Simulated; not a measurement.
# Bi2CaC2O8, r2SCAN: a self-consistent calculation at fixed positions

Program: an electronic-structure code (development build), plane waves with its own PAW datasets. The cell is disordered. It was generated, and needn't be a real material.

## Input

Lengths are in Å, energies in eV and positions fractional. Keys for the starting density, mixing and convergence are left out.

```yaml
crystal:
  lattice:
    - [6.444645, -0.429167, -0.84544]
    - [0.114659, 6.071687, 1.22932]
    - [-0.196457, 0.488279, 4.615608]
  atoms:
    - { symbol: Bi, position: [0.138989, 0.966582, 0.69736] }
    - { symbol: Bi, position: [0.455597, 0.3701, 0.510629] }
    - { symbol: Ca, position: [0.959651, 0.48874, 0.46526] }
    - { symbol: C, position: [0.664172, 0.535166, 0.932804] }
    - { symbol: C, position: [0.207876, 0.542582, 0.999909] }
    - { symbol: O, position: [0.774537, 0.801854, 0.626456] }
    - { symbol: O, position: [0.86606, 0.146197, 0.953179] }
    - { symbol: O, position: [0.27305, 0.766765, 0.250781] }
    - { symbol: O, position: [0.720087, 0.116941, 0.43599] }
    - { symbol: O, position: [0.765654, 0.839139, 0.014656] }
    - { symbol: O, position: [0.439147, 0.988112, 0.415102] }
    - { symbol: O, position: [0.570729, 0.771486, 0.288585] }
    - { symbol: O, position: [0.514652, 0.232523, 0.077388] }
kpoints:
  mp_grid: { grid: [3, 3, 4], shift: [0.0, 0.0, 0.0] }
magnetization:
  spin_polarized: false
scf:
  occupations: { method: fermi_dirac }
  lower_state_search: "off"
hamiltonian:
  pseudopotentials: { kind: paw }
  xc: r2scan
basis:
  ecutwfc: 500
```

## Result

- Free energy: -31657.5741 eV per cell, -2435.1980 eV per atom (its zero depends on the PAW datasets)
- Energy extrapolated to zero smearing: -31657.4307 eV per cell
- Valence electrons: 96
- k-points at the start of the run: 19
- Spin: not polarised

Electrons near each atom are the smooth valence density's integral over a sphere (radii in Å: Bi 1.40, Ca 1.40, C 1.06, O 0.95). The spheres may overlap, only waves up to 11 Å⁻¹ are summed, and the values aren't ionic charges.

| Atom | Electrons |
|---|---|
| Bi 1 | 12.53 |
| Bi 2 | 12.61 |
| Ca 3 | 8.35 |
| C 4 | 3.08 |
| C 5 | 3.18 |
| O 6 | 5.36 |
| O 7 | 5.32 |
| O 8 | 5.42 |
| O 9 | 5.32 |
| O 10 | 5.29 |
| O 11 | 5.38 |
| O 12 | 5.30 |
| O 13 | 5.38 |

Long-wave Fourier components of the smooth valence density, as its integral over the cell times exp(-iG·r), in electrons:

| h k l | d, Å | Re | Im |
|---|---|---|---|
| 1 0 0 | 6.409 | -9.28 | 4.70 |
| 0 1 0 | 5.911 | 8.46 | 2.32 |
| 1 -1 0 | 4.389 | 2.45 | -5.65 |
| 0 0 1 | 4.372 | -14.4 | -2.13 |
| 1 1 0 | 4.302 | 4.03 | 7.66 |
| 0 1 1 | 4.140 | 4.81 | 8.24 |
| 1 0 -1 | 3.924 | 4.32 | -9.73 |
| 1 -1 -1 | 3.782 | -6.50 | -8.51 |
| 1 0 1 | 3.364 | 5.20 | 18.1 |
| 1 1 1 | 3.237 | 7.17 | 6.49 |
| 2 0 0 | 3.204 | 0.38 | 1.10 |
| 0 1 -1 | 3.108 | -0.71 | -2.70 |
| 0 2 0 | 2.955 | 1.42 | 9.14 |
| 1 1 -1 | 2.921 | 3.96 | -4.75 |

This state isn't known to be the ground state.
